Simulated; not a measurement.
# MnSi2, a composed functional: a self-consistent calculation at fixed positions

Program: an electronic-structure code (development build), plane waves with its own PAW datasets. The cell is a known structure type with other elements put in, then strained and with its atoms displaced. It was generated, and needn't be a real material.

## Input

Lengths are in Å, energies in eV and positions fractional. Keys for the starting density, mixing and convergence are left out.

```yaml
crystal:
  lattice:
    - [3.596892, 0.031038, 0.01219]
    - [-1.771566, 3.053697, -0.019071]
    - [0.012324, -0.015148, 3.669268]
  atoms:
    - { symbol: Mn, position: [0.984981, 0.99123, 0.964178], spin: 4.5 }
    - { symbol: Si, position: [0.362553, 0.658274, 0.533032] }
    - { symbol: Si, position: [0.652144, 0.341585, 0.508269] }
kpoints:
  mp_grid: { grid: [6, 6, 5], shift: [0, 0, 0] }
magnetization:
  spin_polarized: true
scf:
  occupations: { method: fermi_dirac, width: 0.0142 }
hamiltonian:
  pseudopotentials: { kind: paw }
  xc:
    exchange: pbe
    correlation: pbe
    exx: { coeff: 0.474, omega: 0.126 }
basis:
  ecutwfc: 420
```

## Result

- Free energy: -5168.1640 eV per cell, -1722.7213 eV per atom (its zero depends on the PAW datasets)
- Energy extrapolated to zero smearing: -5168.1640 eV per cell
- Valence electrons: 23
- k-points at the start of the run: 92
- Spin: collinear
- Total spin moment of the cell: about 4.3 μB

Electrons near each atom are the smooth valence density's integral over a sphere (radii in Å: Mn 1.40, Si 1.40). The spheres may overlap, only waves up to 11 Å⁻¹ are summed, and the values aren't ionic charges. The spin moments are the program's own, from other spheres that don't overlap.

| Atom | Electrons | Spin moment, μB |
|---|---|---|
| Mn 1 | 14.25 | 4.26 |
| Si 2 | 4.51 | 0.00 |
| Si 3 | 4.48 | 0.00 |

Long-wave Fourier components of the smooth valence density, as its integral over the cell times exp(-iG·r), in electrons:

| h k l | d, Å | Re | Im |
|---|---|---|---|
| 0 0 1 | 3.669 | 7.71 | 3.05 |
| 1 0 0 | 3.127 | 8.93 | 1.09 |
| 1 -1 0 | 3.080 | 9.75 | 0.46 |
| 0 1 0 | 3.069 | 9.11 | 0.59 |
| 1 0 1 | 2.382 | 8.99 | 2.68 |
| 1 0 -1 | 2.378 | 9.27 | -1.12 |
| 1 -1 1 | 2.371 | 8.63 | 2.29 |
| 0 1 -1 | 2.364 | 9.16 | -1.44 |
| 1 -1 -1 | 2.347 | 8.81 | -1.61 |
| 0 1 1 | 2.344 | 8.75 | 2.38 |
| 0 0 2 | 1.835 | 6.13 | 3.00 |
| 2 -1 0 | 1.798 | 6.34 | 0.93 |
| 1 1 0 | 1.792 | 6.35 | 1.01 |
| 1 -2 0 | 1.765 | 6.14 | -0.08 |

This state isn't known to be the ground state.
